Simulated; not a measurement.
# CsPbCl3, r2SCAN: a self-consistent calculation at fixed positions

Program: an electronic-structure code (development build), plane waves with its own PAW datasets. The cell matches entry 1542142 of the Crystallography Open Database, at 0.980 times its volume per atom.

## Input

Lengths are in Å, energies in eV and positions fractional. Keys for the starting density, mixing and convergence are left out.

```yaml
crystal:
  lattice:
    - [5.5676425, 0.0, 0.0]
    - [0.0, 5.5676425, 0.0]
    - [0.0, 0.0, 5.5676425]
  atoms:
    - { symbol: Cs, position: [0.0, 0.0, 0.0] }
    - { symbol: Pb, position: [0.5, 0.5, 0.5] }
    - { symbol: Cl, position: [0.5, 0.5, 0.0] }
    - { symbol: Cl, position: [0.0, 0.5, 0.5] }
    - { symbol: Cl, position: [0.5, 0.0, 0.5] }
kpoints:
  mp_grid: { grid: [3, 3, 3], shift: [0.5, 0.5, 0.5] }
magnetization:
  spin_polarized: false
scf:
  occupations: { method: fermi_dirac }
  lower_state_search: "off"
hamiltonian:
  pseudopotentials: { kind: paw }
  xc: r2scan
basis:
  ecutwfc: 500
```

## Result

- Free energy: -20866.0247 eV per cell, -4173.2049 eV per atom (its zero depends on the PAW datasets)
- Energy extrapolated to zero smearing: -20866.0247 eV per cell
- Valence electrons: 44
- k-points at the start of the run: 4
- Spin: not polarised

Electrons near each atom are the smooth valence density's integral over a sphere (radii in Å: Cs 1.40, Pb 1.40, Cl 1.28). The spheres may overlap, only waves up to 11 Å⁻¹ are summed, and the values aren't ionic charges.

| Atom | Electrons |
|---|---|
| Cs 1 | 6.66 |
| Pb 2 | 11.86 |
| Cl 3 | 6.24 |
| Cl 4 | 6.24 |
| Cl 5 | 6.24 |

Long-wave Fourier components of the smooth valence density, as its integral over the cell times exp(-iG·r), in electrons:

| h k l | d, Å | Re | Im |
|---|---|---|---|
| 0 0 1 | 5.568 | -10.8 | 0.00 |
| 0 1 0 | 5.568 | -10.8 | 0.00 |
| 1 0 0 | 5.568 | -10.8 | 0.00 |
| 0 1 1 | 3.937 | 9.04 | 0.00 |
| 0 1 -1 | 3.937 | 9.04 | 0.00 |
| 1 0 1 | 3.937 | 9.04 | 0.00 |
| 1 0 -1 | 3.937 | 9.04 | 0.00 |
| 1 1 0 | 3.937 | 9.04 | 0.00 |
| 1 -1 0 | 3.937 | 9.04 | 0.00 |
| 1 1 1 | 3.215 | 7.09 | 0.00 |
| 1 1 -1 | 3.215 | 7.09 | 0.00 |
| 1 -1 1 | 3.215 | 7.09 | 0.00 |
| 1 -1 -1 | 3.215 | 7.09 | 0.00 |
| 0 0 2 | 2.784 | 18.9 | 0.00 |

This state isn't known to be the ground state.
